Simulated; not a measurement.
# Yb2S4Rb2, PBE: a self-consistent calculation at fixed positions

Program: an electronic-structure code (development build), plane waves with its own PAW datasets. The cell is strained, with displaced atoms. It was generated, and needn't be a real material.

## Input

Lengths are in Å, energies in eV and positions fractional. Keys for the starting density, mixing and convergence are left out.

```yaml
crystal:
  lattice:
    - [5.937111, 3.413299, 0.019959]
    - [-1.981161, 3.416977, 0.022247]
    - [-0.001109, -2.229884, 7.58321]
  atoms:
    - { symbol: Yb, position: [0.282213, 0.769024, 0.490135] }
    - { symbol: Yb, position: [0.741618, 0.230429, 0.505401] }
    - { symbol: S, position: [0.124438, 0.341789, 0.686998] }
    - { symbol: S, position: [0.615103, 0.806644, 0.668244] }
    - { symbol: S, position: [0.375462, 0.112876, 0.300222] }
    - { symbol: S, position: [0.896735, 0.637583, 0.306788] }
    - { symbol: Rb, position: [0.985895, 0.035101, 0.997391] }
    - { symbol: Rb, position: [0.49349, 0.523751, 0.994424] }
kpoints:
  mp_grid: { grid: [3, 5, 3], shift: [0.5, 0.0, 0.0] }
magnetization:
  spin_polarized: false
scf:
  occupations: { method: fermi_dirac }
  lower_state_search: "off"
hamiltonian:
  pseudopotentials: { kind: paw }
  xc: pbe
basis:
  ecutwfc: 420
```

## Result

- Free energy: -37744.7495 eV per cell, -4718.0937 eV per atom (its zero depends on the PAW datasets)
- Energy extrapolated to zero smearing: -37744.5472 eV per cell
- Valence electrons: 90
- k-points at the start of the run: 23
- Spin: not polarised

Electrons near each atom are the smooth valence density's integral over a sphere (radii in Å: Yb 1.40, S 1.32, Rb 1.40). The spheres may overlap, only waves up to 11 Å⁻¹ are summed, and the values aren't ionic charges.

| Atom | Electrons |
|---|---|
| Yb 1 | 22.16 |
| Yb 2 | 22.07 |
| S 3 | 5.32 |
| S 4 | 5.53 |
| S 5 | 5.47 |
| S 6 | 5.31 |
| Rb 7 | 7.49 |
| Rb 8 | 7.49 |

Long-wave Fourier components of the smooth valence density, as the integral over the cell of the density times exp(-iG·r), in electrons:

| h k l | d, Å | Re | Im |
|---|---|---|---|
| 0 0 1 | 7.597 | -37.3 | -0.76 |
| 1 0 0 | 6.778 | -5.25 | -0.01 |
| 1 0 -1 | 5.460 | 7.52 | -0.08 |
| 1 0 1 | 4.733 | 3.26 | -0.53 |
| 0 1 0 | 3.833 | 4.11 | 0.45 |
| 0 1 -1 | 3.812 | -6.39 | 0.21 |
| 0 0 2 | 3.799 | 36.9 | 0.36 |
| 1 0 -2 | 3.536 | -8.73 | 1.33 |
| 1 -1 0 | 3.392 | -24.1 | 4.79 |
| 2 0 0 | 3.389 | -22.5 | 6.21 |
| 1 1 -1 | 3.372 | -21.3 | 1.76 |
| 1 1 0 | 3.283 | 30.6 | -5.28 |
| 1 -1 1 | 3.276 | 31.4 | 1.79 |
| 2 0 -1 | 3.274 | 29.8 | -3.25 |

This state isn't known to be the ground state.
